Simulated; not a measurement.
# Cu3O8K, a composed functional: a self-consistent calculation at fixed positions

Program: an electronic-structure code (development build), plane waves with its own PAW datasets. The cell is a known structure type with other elements put in, at an estimated volume. It was generated, and needn't be a real material.

## Input

Lengths are in Å, energies in eV and positions fractional. Keys for the starting density, mixing and convergence are left out.

```yaml
crystal:
  lattice:
    - [4.30074407, 2.74504902, 0.0]
    - [4.30074407, -2.74504902, 0.0]
    - [0.66918971, 0.0, -7.64889127]
  atoms:
    - { symbol: Cu, position: [0.62, 0.62, 0.71] }
    - { symbol: Cu, position: [0.38, 0.38, 0.29] }
    - { symbol: O, position: [0.22, 0.22, 0.46] }
    - { symbol: O, position: [0.78, 0.78, 0.54] }
    - { symbol: Cu, position: [0.0, 0.0, 0.5] }
    - { symbol: K, position: [0.0, 0.0, 0.0] }
    - { symbol: O, position: [0.27, 0.77, 0.68] }
    - { symbol: O, position: [0.23, 0.73, 0.32] }
    - { symbol: O, position: [0.73, 0.23, 0.32] }
    - { symbol: O, position: [0.77, 0.27, 0.68] }
    - { symbol: O, position: [0.69, 0.69, 0.9] }
    - { symbol: O, position: [0.31, 0.31, 0.1] }
kpoints:
  mp_grid: { grid: [4, 4, 3], shift: [0.0, 0.0, 0.0] }
magnetization:
  spin_polarized: false
scf:
  occupations: { method: fermi_dirac }
  lower_state_search: "off"
hamiltonian:
  pseudopotentials: { kind: paw }
  xc:
    exchange: { pbe: { weight: 1.0, kappa: 0.677, mu: 0.1965 } }
    correlation: pbe
basis:
  ecutwfc: 420
```

## Result

- Free energy: -25871.2466 eV per cell, -2155.9372 eV per atom (its zero depends on the PAW datasets)
- Energy extrapolated to zero smearing: -25871.0213 eV per cell
- Valence electrons: 114
- k-points at the start of the run: 17
- Spin: not polarised

Electrons near each atom are the smooth valence density's integral over a sphere (radii in Å: Cu 1.40, O 0.95, K 1.40). The spheres may overlap, only waves up to 11 Å⁻¹ are summed, and the values aren't ionic charges.

| Atom | Electrons |
|---|---|
| Cu 1 | 21.36 |
| Cu 2 | 21.36 |
| O 3 | 5.45 |
| O 4 | 5.45 |
| Cu 5 | 19.43 |
| K 6 | 7.83 |
| O 7 | 5.61 |
| O 8 | 5.61 |
| O 9 | 5.61 |
| O 10 | 5.61 |
| O 11 | 5.54 |
| O 12 | 5.54 |

Long-wave Fourier components of the smooth valence density, as its integral over the cell times exp(-iG·r), in electrons:

| h k l | d, Å | Re | Im |
|---|---|---|---|
| 0 0 1 | 7.649 | -30.5 | 0.00 |
| 0 1 0 | 4.623 | -2.68 | 0.00 |
| 1 0 0 | 4.623 | -2.68 | 0.00 |
| 1 1 0 | 4.284 | 27.5 | 0.00 |
| 0 1 1 | 4.041 | -37.8 | 0.00 |
| 1 0 1 | 4.041 | -37.8 | 0.00 |
| 1 1 1 | 3.885 | 22.6 | 0.00 |
| 0 1 -1 | 3.876 | 19.9 | 0.00 |
| 1 0 -1 | 3.876 | 19.9 | 0.00 |
| 0 0 2 | 3.824 | -6.57 | 0.00 |
| 1 1 -1 | 3.606 | -51.8 | 0.00 |
| 0 1 2 | 3.017 | 43.7 | 0.00 |
| 1 0 2 | 3.017 | 43.7 | 0.00 |
| 1 1 2 | 2.985 | -11.9 | 0.00 |

This state isn't known to be the ground state.
